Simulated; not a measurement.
# Rb2P2Pd2, PBE: a self-consistent calculation at fixed positions

Program: an electronic-structure code (development build), plane waves with its own PAW datasets. The cell is a known structure type with other elements put in, then strained and with its atoms displaced. It was generated, and needn't be a real material.

## Input

Lengths are in Å, energies in eV and positions fractional. Keys for the starting density, mixing and convergence are left out.

```yaml
crystal:
  lattice:
    - [4.408174, 0.000432, 0.000155]
    - [-2.203713, 3.818071, -3.2e-05]
    - [0.000344, 0.000117, 9.773662]
  atoms:
    - { symbol: Rb, position: [0.986943, 0.017828, 0.024282] }
    - { symbol: Rb, position: [0.021878, 0.046778, 0.480464] }
    - { symbol: P, position: [0.392527, 0.742249, 0.738903] }
    - { symbol: P, position: [0.609012, 0.325842, 0.276543] }
    - { symbol: Pd, position: [0.289422, 0.669722, 0.285045] }
    - { symbol: Pd, position: [0.698844, 0.330079, 0.762468] }
kpoints:
  mp_grid: { grid: [5, 5, 2], shift: [0.0, 0.0, 0.0] }
magnetization:
  spin_polarized: false
scf:
  occupations: { method: fermi_dirac }
  lower_state_search: "off"
hamiltonian:
  pseudopotentials: { kind: paw }
  xc: pbe
basis:
  ecutwfc: 420
```

## Result

- Free energy: -21992.2411 eV per cell, -3665.3735 eV per atom (its zero depends on the PAW datasets)
- Energy extrapolated to zero smearing: -21992.1185 eV per cell
- Valence electrons: 64
- k-points at the start of the run: 26
- Spin: not polarised

Electrons near each atom are the smooth valence density's integral over a sphere (radii in Å: Rb 1.40, P 1.39, Pd 1.40). The spheres may overlap, only waves up to 11 Å⁻¹ are summed, and the values aren't ionic charges.

| Atom | Electrons |
|---|---|
| Rb 1 | 7.47 |
| Rb 2 | 7.54 |
| P 3 | 4.35 |
| P 4 | 4.35 |
| Pd 5 | 17.19 |
| Pd 6 | 17.18 |

Long-wave Fourier components of the smooth valence density, as its integral over the cell times exp(-iG·r), in electrons:

| h k l | d, Å | Re | Im |
|---|---|---|---|
| 0 0 1 | 9.774 | -3.56 | -1.85 |
| 0 0 2 | 4.887 | -23.0 | 9.10 |
| 0 1 0 | 3.818 | -3.90 | -1.94 |
| 1 0 0 | 3.818 | -1.07 | -0.56 |
| 1 -1 0 | 3.817 | -10.7 | 0.74 |
| 0 1 1 | 3.557 | 19.1 | -2.77 |
| 0 1 -1 | 3.557 | -16.6 | -1.89 |
| 1 0 1 | 3.556 | -20.9 | 2.30 |
| 1 0 -1 | 3.556 | 22.6 | 7.06 |
| 1 -1 1 | 3.556 | 15.8 | -4.07 |
| 1 -1 -1 | 3.556 | -12.7 | -0.47 |
| 0 0 3 | 3.258 | 5.88 | -6.07 |
| 0 1 2 | 3.009 | 17.5 | -4.77 |
| 1 0 2 | 3.009 | 19.7 | -3.18 |

This state isn't known to be the ground state.
